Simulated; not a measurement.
# Sb2Te2Se, r2SCAN: a self-consistent calculation at fixed positions

Program: an electronic-structure code (development build), plane waves with its own PAW datasets. The cell is strained, with displaced atoms. It was generated, and needn't be a real material.

## Input

Lengths are in Å, energies in eV and positions fractional. Keys for the starting density, mixing and convergence are left out.

```yaml
crystal:
  lattice:
    - [2.069045, 3.567286, 0.041185]
    - [-2.071882, 3.568924, 0.004681]
    - [0.087926, -2.315639, 9.660937]
  atoms:
    - { symbol: Sb, position: [0.450665, 0.393578, 0.180822] }
    - { symbol: Sb, position: [0.617972, 0.589265, 0.830297] }
    - { symbol: Te, position: [0.909179, 0.74451, 0.371643] }
    - { symbol: Te, position: [0.184512, 0.274063, 0.671545] }
    - { symbol: Se, position: [0.022927, 0.99438, 0.99423] }
kpoints:
  mp_grid: { grid: [5, 5, 2], shift: [0.0, 0.0, 0.0] }
magnetization:
  spin_polarized: false
scf:
  occupations: { method: fermi_dirac, width: 0.0369 }
  lower_state_search: "off"
hamiltonian:
  pseudopotentials: { kind: paw }
  xc: r2scan
basis:
  ecutwfc: 500
```

## Result

- Free energy: -32466.0258 eV per cell, -6493.2052 eV per atom (its zero depends on the PAW datasets)
- Energy extrapolated to zero smearing: -32466.0240 eV per cell
- Valence electrons: 78
- k-points at the start of the run: 26
- Spin: not polarised

Electrons near each atom are the smooth valence density's integral over a sphere (radii in Å: Sb 1.40, Te 1.40, Se 1.40). The spheres may overlap, only waves up to 11 Å⁻¹ are summed, and the values aren't ionic charges.

| Atom | Electrons |
|---|---|
| Sb 1 | 12.91 |
| Sb 2 | 13.09 |
| Te 3 | 14.05 |
| Te 4 | 14.20 |
| Se 5 | 15.07 |

Long-wave Fourier components of the smooth valence density, as the integral over the cell of the density times exp(-iG·r), in electrons:

| h k l | d, Å | Re | Im |
|---|---|---|---|
| 0 0 1 | 9.675 | 10.5 | 2.49 |
| 0 0 2 | 4.837 | -7.83 | 4.08 |
| 1 0 0 | 3.562 | 8.29 | -2.06 |
| 0 1 0 | 3.552 | -6.23 | -0.34 |
| 1 1 -1 | 3.536 | -0.11 | -0.20 |
| 0 1 -1 | 3.486 | -1.04 | -0.96 |
| 1 1 0 | 3.475 | 3.66 | 3.31 |
| 1 0 -1 | 3.458 | -7.99 | 1.01 |
| 1 0 1 | 3.239 | 0.48 | 0.70 |
| 0 0 3 | 3.225 | 10.4 | -4.33 |
| 0 1 1 | 3.201 | 11.6 | -2.77 |
| 1 1 -2 | 3.185 | 8.82 | -1.67 |
| 0 1 -2 | 3.061 | 46.1 | 5.61 |
| 1 1 1 | 3.057 | 44.5 | -12.8 |

This state isn't known to be the ground state.
